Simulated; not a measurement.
# Na10Te5, r2SCAN: a self-consistent calculation at fixed positions

Program: an electronic-structure code (development build), plane waves with its own PAW datasets. The cell is a slab in vacuum. It was generated, and needn't be a real material.

## Input

Lengths are in Å, energies in eV and positions fractional. Keys for the starting density, mixing and convergence are left out.

```yaml
crystal:
  lattice:
    - [7.267206, 0.0, 0.0]
    - [-0.198851, 5.088239, 0.0]
    - [0.0, 0.0, 27.47375927]
  atoms:
    - { symbol: Na, position: [0.517907, 0.774666, 0.30938613] }
    - { symbol: Na, position: [0.963494, 0.232651, 0.41628279] }
    - { symbol: Na, position: [0.460609, 0.730148, 0.495451] }
    - { symbol: Na, position: [0.9952, 0.170307, 0.58457086] }
    - { symbol: Na, position: [0.505132, 0.668742, 0.69026389] }
    - { symbol: Na, position: [0.00577, 0.713261, 0.32736455] }
    - { symbol: Na, position: [0.530018, 0.236831, 0.41823813] }
    - { symbol: Na, position: [0.985508, 0.72157, 0.49893864] }
    - { symbol: Na, position: [0.512798, 0.236832, 0.599509] }
    - { symbol: Na, position: [0.998488, 0.672413, 0.69061387] }
    - { symbol: Te, position: [0.246251, 0.240151, 0.31751712] }
    - { symbol: Te, position: [0.708, 0.738132, 0.41315806] }
    - { symbol: Te, position: [0.225081, 0.222814, 0.49877963] }
    - { symbol: Te, position: [0.757407, 0.68819, 0.59086064] }
    - { symbol: Te, position: [0.235548, 0.177284, 0.68965751] }
kpoints:
  mp_grid: { grid: [3, 4, 1], shift: [0.5, 0.0, 0.0] }
magnetization:
  spin_polarized: false
scf:
  occupations: { method: fermi_dirac }
  lower_state_search: "off"
hamiltonian:
  pseudopotentials: { kind: paw }
  xc: r2scan
efield:
  axis: 3
  dipole_correction: true
basis:
  ecutwfc: 500
```

## Result

- Free energy: -49874.5191 eV per cell, -3324.9679 eV per atom (its zero depends on the PAW datasets)
- Energy extrapolated to zero smearing: -49874.5191 eV per cell
- Valence electrons: 170
- k-points at the start of the run: 7
- Spin: not polarised

Electrons near each atom are the smooth valence density's integral over a sphere (radii in Å: Na 1.40, Te 1.40). The spheres may overlap, only waves up to 11 Å⁻¹ are summed, and the values aren't ionic charges.

| Atom | Electrons |
|---|---|
| Na 1 | 8.16 |
| Na 2 | 8.26 |
| Na 3 | 8.28 |
| Na 4 | 8.29 |
| Na 5 | 8.17 |
| Na 6 | 8.21 |
| Na 7 | 8.32 |
| Na 8 | 8.28 |
| Na 9 | 8.24 |
| Na 10 | 8.20 |
| Te 11 | 14.13 |
| Te 12 | 14.26 |
| Te 13 | 14.24 |
| Te 14 | 14.21 |
| Te 15 | 14.15 |

Long-wave Fourier components of the smooth valence density, as its integral over the cell times exp(-iG·r), in electrons:

| h k l | d, Å | Re | Im |
|---|---|---|---|
| 0 0 1 | 27.474 | -118 | 1.47 |
| 0 0 2 | 13.737 | 16.9 | 1.87 |
| 0 0 3 | 9.158 | 33.3 | -6.34 |
| 1 0 0 | 7.262 | 1.12 | -11.5 |
| 1 0 1 | 7.021 | -0.74 | 1.90 |
| 1 0 -1 | 7.021 | -2.54 | -4.21 |
| 0 0 4 | 6.868 | -8.31 | 5.59 |
| 1 0 2 | 6.420 | 2.17 | 15.4 |
| 1 0 -2 | 6.420 | 2.49 | 21.4 |
| 1 0 3 | 5.690 | -2.59 | -4.99 |
| 1 0 -3 | 5.690 | -1.91 | -9.30 |
| 0 0 5 | 5.495 | -27.5 | -1.52 |
| 0 1 0 | 5.088 | -1.48 | 1.09 |
| 0 1 1 | 5.003 | 1.54 | -2.11 |

This state isn't known to be the ground state.
